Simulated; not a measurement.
# As2Se4Ho2, PBE: a self-consistent calculation at fixed positions

Program: an electronic-structure code (development build), plane waves with its own PAW datasets. The cell is a known structure type with other elements put in, then strained and with its atoms displaced. It was generated, and needn't be a real material.

## Input

Lengths are in Å, energies in eV and positions fractional. Keys for the starting density, mixing and convergence are left out.

```yaml
crystal:
  lattice:
    - [-0.04156, 5.863763, -0.070743]
    - [6.61414, -2.977954, 0.049276]
    - [2.328335, 0.048846, -5.460101]
  atoms:
    - { symbol: As, position: [0.57354, 0.572783, 0.662021] }
    - { symbol: As, position: [0.997472, 0.586009, 0.154975] }
    - { symbol: Se, position: [0.514454, 0.472834, 0.286919] }
    - { symbol: Se, position: [0.94938, 0.4937, 0.752771] }
    - { symbol: Se, position: [0.745459, 0.977118, 0.51442] }
    - { symbol: Se, position: [0.223162, 0.978315, 0.022194] }
    - { symbol: Ho, position: [0.731151, 0.994296, 0.002633] }
    - { symbol: Ho, position: [0.246282, 0.989966, 0.50448] }
kpoints:
  mp_grid: { grid: [4, 3, 4], shift: [0.0, 0.0, 0.0] }
magnetization:
  spin_polarized: false
scf:
  occupations: { method: fermi_dirac }
  lower_state_search: "off"
hamiltonian:
  pseudopotentials: { kind: paw }
  xc: pbe
basis:
  ecutwfc: 420
```

## Result

- Free energy: -54229.0790 eV per cell, -6778.6349 eV per atom (its zero depends on the PAW datasets)
- Energy extrapolated to zero smearing: -54228.3718 eV per cell
- Valence electrons: 136
- k-points at the start of the run: 26
- Spin: not polarised

Electrons near each atom are the smooth valence density's integral over a sphere (radii in Å: As 1.40, Se 1.40, Ho 1.40). The spheres may overlap, only waves up to 11 Å⁻¹ are summed, and the values aren't ionic charges.

| Atom | Electrons |
|---|---|
| As 1 | 13.88 |
| As 2 | 13.85 |
| Se 3 | 14.97 |
| Se 4 | 14.97 |
| Se 5 | 15.13 |
| Se 6 | 15.16 |
| Ho 7 | 18.93 |
| Ho 8 | 18.96 |

Long-wave Fourier components of the smooth valence density, as its integral over the cell times exp(-iG·r), in electrons:

| h k l | d, Å | Re | Im |
|---|---|---|---|
| 0 1 0 | 6.069 | 13.2 | 15.5 |
| 0 0 1 | 5.464 | -2.60 | 0.19 |
| 1 -1 0 | 5.325 | 1.87 | -14.4 |
| 1 0 0 | 5.233 | 0.99 | 11.5 |
| 0 1 1 | 5.192 | 1.65 | -1.02 |
| 1 0 1 | 4.198 | 6.11 | 9.65 |
| 1 -1 -1 | 4.135 | -9.57 | 10.0 |
| 1 -1 1 | 3.557 | -22.0 | -1.93 |
| 1 0 -1 | 3.465 | 22.9 | -1.57 |
| 0 1 -1 | 3.446 | 3.19 | 2.04 |
| 1 -2 -1 | 3.372 | -4.81 | 3.37 |
| 1 -2 0 | 3.365 | -4.38 | 12.1 |
| 1 1 1 | 3.357 | 5.19 | 4.12 |
| 1 1 0 | 3.296 | -1.56 | -5.85 |

This state isn't known to be the ground state.
